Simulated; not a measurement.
# MoZnSr2F6, r2SCAN +U: a self-consistent calculation at fixed positions

Program: an electronic-structure code (development build), plane waves with its own PAW datasets. The cell is a known structure type with other elements put in, then strained and with its atoms displaced. It was generated, and needn't be a real material.

## Input

Lengths are in Å, energies in eV and positions fractional. Keys for the starting density, mixing and convergence are left out.

```yaml
crystal:
  lattice:
    - [-0.005956, 4.047005, 4.004767]
    - [3.99778, 0.006891, 3.99192]
    - [4.012327, 4.048705, -0.007656]
  atoms:
    - { symbol: Mo, position: [0.999946, 0.00266, 0.993305] }
    - { symbol: Zn, position: [0.498178, 0.476469, 0.51136] }
    - { symbol: Sr, position: [0.245968, 0.247837, 0.257318] }
    - { symbol: Sr, position: [0.760729, 0.757317, 0.747267] }
    - { symbol: F, position: [0.743478, 0.244691, 0.25173] }
    - { symbol: F, position: [0.261483, 0.742525, 0.248733] }
    - { symbol: F, position: [0.248033, 0.741844, 0.751766] }
    - { symbol: F, position: [0.747949, 0.235295, 0.739286] }
    - { symbol: F, position: [0.241479, 0.252071, 0.762874] }
    - { symbol: F, position: [0.759499, 0.764907, 0.231885] }
kpoints:
  mp_grid: { grid: [4, 4, 4], shift: [0.5, 0.5, 0.5] }
magnetization:
  spin_polarized: false
scf:
  occupations: { method: fermi_dirac }
  lower_state_search: "off"
hamiltonian:
  pseudopotentials: { kind: paw }
  xc: r2scan
  hubbard:
    projectors: all-electron-ortho-atomic
    sites: [{ species: Mo, l: d, u: 1.78, j: 0.42 }]
basis:
  ecutwfc: 500
```

## Result

- Free energy: -20263.7920 eV per cell, -2026.3792 eV per atom (its zero depends on the PAW datasets)
- Energy extrapolated to zero smearing: -20263.6772 eV per cell
- Valence electrons: 88
- k-points at the start of the run: 32
- Spin: not polarised

Electrons near each atom are the smooth valence density's integral over a sphere (radii in Å: Mo 1.40, Zn 1.40, Sr 1.40, F 0.96). The spheres may overlap, only waves up to 11 Å⁻¹ are summed, and the values aren't ionic charges.

| Atom | Electrons |
|---|---|
| Mo 1 | 13.66 |
| Zn 2 | 11.94 |
| Sr 3 | 7.99 |
| Sr 4 | 8.01 |
| F 5 | 6.82 |
| F 6 | 6.79 |
| F 7 | 6.81 |
| F 8 | 6.82 |
| F 9 | 6.84 |
| F 10 | 6.83 |

Eigenvalues of the Hubbard occupation matrices (for one spin):

- Mo 1 4d: 0.16 0.19 0.64 0.85 0.92

Long-wave Fourier components of the smooth valence density, as its integral over the cell times exp(-iG·r), in electrons:

| h k l | d, Å | Re | Im |
|---|---|---|---|
| 0 0 1 | 4.649 | 1.25 | 1.20 |
| 1 0 0 | 4.646 | 1.45 | -0.12 |
| 1 1 1 | 4.637 | -0.90 | -0.66 |
| 0 1 0 | 4.626 | 1.99 | -1.68 |
| 1 0 1 | 4.044 | 19.6 | 0.57 |
| 0 1 1 | 4.008 | 19.5 | 1.84 |
| 1 1 0 | 4.002 | 19.6 | 3.78 |
| 1 1 2 | 2.850 | 13.8 | -1.90 |
| 2 1 1 | 2.847 | 13.8 | 1.22 |
| 1 -1 0 | 2.844 | 13.7 | 0.74 |
| 0 1 -1 | 2.843 | 13.5 | 2.28 |
| 1 0 -1 | 2.839 | 13.7 | -0.63 |
| 1 2 1 | 2.825 | 13.3 | 2.84 |
| 1 0 2 | 2.436 | 1.18 | 1.56 |

This state isn't known to be the ground state.
